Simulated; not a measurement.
# CdNNi3, r2SCAN50: a self-consistent calculation at fixed positions

Program: an electronic-structure code (development build), plane waves with its own PAW datasets. The cell is a known structure type with other elements put in, at an estimated volume. It was generated, and needn't be a real material.

## Input

Lengths are in Å, energies in eV and positions fractional. Keys for the starting density, mixing and convergence are left out.

```yaml
crystal:
  lattice:
    - [4.00652528, 0.0, 0.0]
    - [0.0, 4.00652528, 0.0]
    - [0.0, 0.0, 4.00652528]
  atoms:
    - { symbol: Cd, position: [0.0, 0.0, 0.0] }
    - { symbol: "N", position: [0.5, 0.5, 0.5] }
    - { symbol: Ni, position: [0.0, 0.5, 0.5], spin: 2.0 }
    - { symbol: Ni, position: [0.5, 0.0, 0.5], spin: -2.0 }
    - { symbol: Ni, position: [0.5, 0.5, 0.0], spin: 2.0 }
kpoints:
  mp_grid: { grid: [5, 5, 5], shift: [0, 0, 0] }
magnetization:
  spin_polarized: true
scf:
  occupations: { method: fermi_dirac }
hamiltonian:
  pseudopotentials: { kind: paw }
  xc: r2scan50
basis:
  ecutwfc: 500
```

## Result

- Free energy: -26173.0981 eV per cell, -5234.6196 eV per atom (its zero depends on the PAW datasets)
- Energy extrapolated to zero smearing: -26173.0969 eV per cell
- Valence electrons: 79
- k-points at the start of the run: 18
- Spin: collinear
- Total spin moment of the cell: about 0.4 μB

Electrons near each atom are the smooth valence density's integral over a sphere (radii in Å: Cd 1.40, N 1.02, Ni 1.38). The spheres may overlap, only waves up to 11 Å⁻¹ are summed, and the values aren't ionic charges. The spin moments are the program's own, from other spheres that don't overlap.

| Atom | Electrons | Spin moment, μB |
|---|---|---|
| Cd 1 | 18.86 | -0.04 |
| N 2 | 5.03 | -0.19 |
| Ni 3 | 17.42 | 1.61 |
| Ni 4 | 17.46 | -1.59 |
| Ni 5 | 17.75 | 0.80 |

Long-wave Fourier components of the smooth valence density, as its integral over the cell times exp(-iG·r), in electrons:

| h k l | d, Å | Re | Im |
|---|---|---|---|
| 0 0 1 | 4.006 | -3.20 | 0.00 |
| 0 1 0 | 4.006 | -3.57 | 0.00 |
| 1 0 0 | 4.006 | -3.63 | 0.00 |
| 0 1 1 | 2.833 | 2.87 | 0.00 |
| 0 1 -1 | 2.833 | 2.87 | 0.00 |
| 1 0 1 | 2.833 | 2.91 | 0.00 |
| 1 0 -1 | 2.833 | 2.91 | 0.00 |
| 1 1 0 | 2.833 | 3.33 | 0.00 |
| 1 -1 0 | 2.833 | 3.33 | 0.00 |
| 1 1 1 | 2.313 | 43.3 | 0.00 |
| 1 1 -1 | 2.313 | 43.3 | 0.00 |
| 1 -1 1 | 2.313 | 43.3 | 0.00 |
| 1 -1 -1 | 2.313 | 43.3 | 0.00 |
| 0 0 2 | 2.003 | 43.2 | 0.00 |

This state isn't known to be the ground state.
